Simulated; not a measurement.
# TlSc3B, PBEsol with spin-orbit coupling: a self-consistent calculation at fixed positions

Program: an electronic-structure code (development build), plane waves with its own PAW datasets. The cell is strained, with displaced atoms. It was generated, and needn't be a real material.

## Input

Lengths are in Å, energies in eV and positions fractional. Keys for the starting density, mixing and convergence are left out.

```yaml
crystal:
  lattice:
    - [4.503203, 0.013993, -0.019888]
    - [0.013993, 4.48903, 0.020126]
    - [-0.019888, 0.020126, 4.393353]
  atoms:
    - { symbol: Tl, position: [0.9869, 0.002859, 0.993458] }
    - { symbol: Sc, position: [0.038972, 0.47678, 0.471934] }
    - { symbol: Sc, position: [0.507164, 0.04693, 0.535662] }
    - { symbol: Sc, position: [0.512035, 0.483883, 0.003554] }
    - { symbol: B, position: [0.519598, 0.496797, 0.482165] }
kpoints:
  mp_grid: { grid: [4, 4, 4], shift: [0.0, 0.5, 0.5] }
magnetization:
  noncollinear: true
  spin_orbit: true
scf:
  occupations: { method: fermi_dirac, width: 0.0814 }
hamiltonian:
  pseudopotentials: { kind: paw_fr }
  xc: pbesol
basis:
  ecutwfc: 420
```

## Result

- Free energy: -17818.6146 eV per cell, -3563.7229 eV per atom (its zero depends on the PAW datasets)
- Energy extrapolated to zero smearing: -17818.5729 eV per cell
- Valence electrons: 49
- k-points at the start of the run: 32
- Spin: spinor wavefunctions, with every site's spin moment under 0.01 μB

Electrons near each atom are the smooth valence density's integral over a sphere (radii in Å: Tl 1.40, Sc 1.40, B 1.15). The spheres may overlap, only waves up to 11 Å⁻¹ are summed, and the values aren't ionic charges.

| Atom | Electrons |
|---|---|
| Tl 1 | 11.54 |
| Sc 2 | 9.81 |
| Sc 3 | 9.90 |
| Sc 4 | 9.88 |
| B 5 | 3.19 |

Long-wave Fourier components of the smooth valence density, as its integral over the cell times exp(-iG·r), in electrons:

| h k l | d, Å | Re | Im |
|---|---|---|---|
| 1 0 0 | 4.503 | -1.25 | 0.06 |
| 0 1 0 | 4.489 | -1.23 | -4.75 |
| 0 0 1 | 4.393 | -0.67 | 0.32 |
| 1 1 0 | 3.189 | 2.87 | 3.43 |
| 1 -1 0 | 3.169 | 2.99 | 0.18 |
| 1 0 -1 | 3.159 | 2.88 | 4.12 |
| 0 1 1 | 3.154 | 2.94 | 5.27 |
| 1 0 1 | 3.131 | 2.15 | 0.28 |
| 0 1 -1 | 3.126 | 2.40 | -1.06 |
| 1 -1 -1 | 2.586 | 19.6 | -0.63 |
| 1 1 1 | 2.581 | 20.2 | -1.98 |
| 1 1 -1 | 2.581 | 20.8 | -1.55 |
| 1 -1 1 | 2.555 | 20.6 | -1.25 |
| 2 0 0 | 2.252 | 18.9 | -2.70 |

This state isn't known to be the ground state.
